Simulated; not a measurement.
# HSnGaCa, PBE with spin-orbit coupling: a self-consistent calculation at fixed positions

Program: an electronic-structure code (development build), plane waves with its own PAW datasets. The cell is strained, with displaced atoms. It was generated, and needn't be a real material.

## Input

Lengths are in Å, energies in eV and positions fractional. Keys for the starting density, mixing and convergence are left out.

```yaml
crystal:
  lattice:
    - [2.117248, 3.664065, 0.000789]
    - [-2.115595, 3.663111, 0.000484]
    - [0.000346, 0.000833, 4.793318]
  atoms:
    - { symbol: H, position: [0.654232, 0.691968, 0.958813] }
    - { symbol: Sn, position: [0.330433, 0.321411, 0.445381] }
    - { symbol: Ga, position: [0.660549, 0.67101, 0.617229] }
    - { symbol: Ca, position: [0.99373, 0.031956, 0.99141] }
kpoints:
  mp_grid: { grid: [5, 5, 4], shift: [0.0, 0.0, 0.5] }
magnetization:
  noncollinear: true
  spin_orbit: true
scf:
  occupations: { method: fermi_dirac }
hamiltonian:
  pseudopotentials: { kind: paw_fr }
  xc: pbe
basis:
  ecutwfc: 420
```

## Result

- Free energy: -11643.4663 eV per cell, -2910.8666 eV per atom (its zero depends on the PAW datasets)
- Energy extrapolated to zero smearing: -11643.4638 eV per cell
- Valence electrons: 38
- k-points at the start of the run: 50
- Spin: spinor wavefunctions, with every site's spin moment under 0.01 μB

Electrons near each atom are the smooth valence density's integral over a sphere (radii in Å: H 0.66, Sn 1.40, Ga 1.40, Ca 1.40). The spheres may overlap, only waves up to 11 Å⁻¹ are summed, and the values aren't ionic charges.

| Atom | Electrons |
|---|---|
| H 1 | 0.68 |
| Sn 2 | 12.52 |
| Ga 3 | 12.40 |
| Ca 4 | 8.46 |

Long-wave Fourier components of the smooth valence density, as its integral over the cell times exp(-iG·r), in electrons:

| h k l | d, Å | Re | Im |
|---|---|---|---|
| 0 0 1 | 4.793 | -10.2 | 4.33 |
| 1 0 0 | 3.666 | -3.99 | 1.00 |
| 0 1 0 | 3.664 | -2.91 | -0.39 |
| 1 1 0 | 3.664 | -4.54 | -2.63 |
| 1 0 1 | 2.912 | 4.60 | 0.01 |
| 1 0 -1 | 2.912 | 19.8 | 3.38 |
| 0 1 1 | 2.911 | 3.66 | -1.01 |
| 1 1 1 | 2.911 | 20.2 | -2.92 |
| 0 1 -1 | 2.911 | 19.3 | 1.89 |
| 1 1 -1 | 2.910 | 4.92 | -0.57 |
| 0 0 2 | 2.397 | 10.8 | -3.03 |
| 1 -1 0 | 2.116 | 17.0 | 1.20 |
| 2 1 0 | 2.116 | 17.1 | 0.51 |
| 1 2 0 | 2.115 | 16.8 | -0.67 |

This state isn't known to be the ground state.
